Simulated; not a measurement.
# Cd2Os3B5, RPBE: a self-consistent calculation at fixed positions

Program: an electronic-structure code (development build), plane waves with its own PAW datasets. The cell is a known structure type with other elements put in, at an estimated volume. It was generated, and needn't be a real material.

## Input

Lengths are in Å, energies in eV and positions fractional. Keys for the starting density, mixing and convergence are left out.

```yaml
crystal:
  lattice:
    - [0.0, 3.9251514, 0.0]
    - [0.62369472, -1.9625757, 5.12175878]
    - [6.39247164, -1.9625757, 0.0]
  atoms:
    - { symbol: Cd, position: [0.0527, 0.4389, 0.2321] }
    - { symbol: Cd, position: [0.3817, 0.5611, 0.7679] }
    - { symbol: Os, position: [0.868, 0.8641, 0.4043] }
    - { symbol: Os, position: [0.5996, 0.1359, 0.5957] }
    - { symbol: B, position: [0.474, 0.065, 0.879] }
    - { symbol: B, position: [0.53, 0.935, 0.121] }
    - { symbol: Os, position: [0.0, 0.0, 0.0] }
    - { symbol: B, position: [0.733, 0.5, 0.5] }
    - { symbol: B, position: [0.358, 0.977, 0.313] }
    - { symbol: B, position: [0.068, 0.023, 0.687] }
kpoints:
  mp_grid: { grid: [5, 4, 3], shift: [0.0, 0.5, 0.5] }
magnetization:
  spin_polarized: false
scf:
  occupations: { method: fermi_dirac, width: 0.0148 }
  lower_state_search: "off"
hamiltonian:
  pseudopotentials: { kind: paw }
  xc: rpbe
basis:
  ecutwfc: 420
```

## Result

- Free energy: -51501.1355 eV per cell, -5150.1135 eV per atom (its zero depends on the PAW datasets)
- Energy extrapolated to zero smearing: -51501.1337 eV per cell
- Valence electrons: 103
- k-points at the start of the run: 30
- Spin: not polarised

Electrons near each atom are the smooth valence density's integral over a sphere (radii in Å: Cd 1.40, Os 1.40, B 1.15). The spheres may overlap, only waves up to 11 Å⁻¹ are summed, and the values aren't ionic charges.

| Atom | Electrons |
|---|---|
| Cd 1 | 18.61 |
| Cd 2 | 18.61 |
| Os 3 | 15.68 |
| Os 4 | 15.68 |
| B 5 | 3.71 |
| B 6 | 3.71 |
| Os 7 | 15.42 |
| B 8 | 3.41 |
| B 9 | 3.53 |
| B 10 | 3.53 |

Long-wave Fourier components of the smooth valence density, as its integral over the cell times exp(-iG·r), in electrons:

| h k l | d, Å | Re | Im |
|---|---|---|---|
| 0 0 1 | 6.346 | -5.82 | 0.00 |
| 0 1 0 | 5.122 | 4.75 | 0.00 |
| 0 1 1 | 4.244 | -1.23 | 0.00 |
| 0 1 -1 | 3.769 | -0.70 | 0.00 |
| 1 -1 -1 | 3.563 | 9.18 | -1.09 |
| 1 0 0 | 3.563 | 9.18 | -1.09 |
| 1 0 -1 | 3.482 | 3.70 | 16.9 |
| 1 -1 0 | 3.482 | 3.70 | 16.9 |
| 0 0 2 | 3.173 | -11.0 | 0.00 |
| 0 1 2 | 2.856 | 19.6 | 0.00 |
| 1 0 1 | 2.831 | 13.1 | -38.4 |
| 1 -1 -2 | 2.831 | 13.1 | -38.4 |
| 1 0 -2 | 2.713 | 4.12 | 13.0 |
| 1 -1 1 | 2.713 | 4.12 | 13.0 |

This state isn't known to be the ground state.
